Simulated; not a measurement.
# O4Ag2Fe2, LDA with spin-orbit coupling: a self-consistent calculation at fixed positions

Program: an electronic-structure code (development build), plane waves with its own PAW datasets. The cell is a known structure type with other elements put in, at an estimated volume. It was generated, and needn't be a real material.

## Input

Lengths are in Å, energies in eV and positions fractional. Keys for the starting density, mixing and convergence are left out.

```yaml
crystal:
  lattice:
    - [1.45820609, 0.84189907, 6.02223269]
    - [-1.45820609, 2.52568627, 0.0]
    - [1.45820609, 4.20947347, -6.02223269]
  atoms:
    - { symbol: O, position: [0.25, 0.125, 0.875] }
    - { symbol: O, position: [0.75, 0.125, 0.375] }
    - { symbol: O, position: [0.25, 0.875, 0.625] }
    - { symbol: O, position: [0.75, 0.875, 0.125] }
    - { symbol: Ag, position: [0.0, 0.0, 0.0] }
    - { symbol: Ag, position: [0.5, 0.0, 0.5] }
    - { symbol: Fe, position: [0.0, 0.5, 0.5], spin: 4, spin_axis: [0.19466, 0.56195, -0.80394] }
    - { symbol: Fe, position: [0.5, 0.5, 0.0], spin: 4, spin_axis: [0.19466, 0.56195, -0.80394] }
kpoints:
  mp_grid: { grid: [4, 7, 4], shift: [0.0, 0.5, 0.0] }
magnetization:
  noncollinear: true
  spin_orbit: true
scf:
  occupations: { method: fermi_dirac, width: 0.0407 }
hamiltonian:
  pseudopotentials: { kind: paw_fr }
  xc: lda
basis:
  ecutwfc: 420
```

## Result

- Free energy: -25978.2475 eV per cell, -3247.2809 eV per atom (its zero depends on the PAW datasets)
- Energy extrapolated to zero smearing: -25978.2346 eV per cell
- Valence electrons: 94
- k-points at the start of the run: 58
- Spin: spinor wavefunctions
- Total spin moment of the cell: about (1.3, 1.5, -0.1) μB

Electrons near each atom are the smooth valence density's integral over a sphere (radii in Å: O 0.95, Ag 1.40, Fe 1.40). The spheres may overlap, only waves up to 11 Å⁻¹ are summed, and the values aren't ionic charges. The spin moments are the program's own, under a smooth weight round each atom that overlaps its neighbours', so an atom can show some of a neighbour's spin and they needn't add up to the total.

| Atom | Electrons | Spin moment (x, y, z), μB |
|---|---|---|
| O 1 | 5.75 | 0.13, 0.15, -0.01 |
| O 2 | 5.75 | 0.13, 0.15, -0.01 |
| O 3 | 5.75 | 0.13, 0.15, -0.01 |
| O 4 | 5.75 | 0.13, 0.15, -0.01 |
| Ag 5 | 18.01 | -0.01, -0.01, 0.00 |
| Ag 6 | 18.01 | -0.01, -0.01, 0.00 |
| Fe 7 | 17.81 | 0.60, 0.67, -0.04 |
| Fe 8 | 17.81 | 0.60, 0.67, -0.04 |

Long-wave Fourier components of the smooth valence density, as its integral over the cell times exp(-iG·r), in electrons:

| h k l | d, Å | Re | Im |
|---|---|---|---|
| 1 0 -1 | 6.022 | -10.7 | 0.00 |
| 2 0 -2 | 3.011 | 48.0 | 0.00 |
| 1 0 1 | 2.501 | 12.2 | 0.00 |
| 0 1 0 | 2.501 | 12.2 | 0.00 |
| 0 1 2 | 2.501 | 12.2 | 0.00 |
| 1 1 1 | 2.432 | 40.9 | 0.00 |
| 0 0 2 | 2.432 | 40.9 | 0.00 |
| 1 -1 -1 | 2.432 | 40.9 | 0.00 |
| 2 0 0 | 2.204 | 23.8 | 0.00 |
| 1 1 -1 | 2.204 | 23.8 | 0.00 |
| 1 -1 -3 | 2.204 | 23.8 | 0.00 |
| 2 1 0 | 2.070 | -8.64 | 0.00 |
| 2 -1 -2 | 2.070 | -8.65 | 0.00 |
| 1 0 -3 | 2.070 | -8.64 | 0.00 |

This state isn't known to be the ground state.
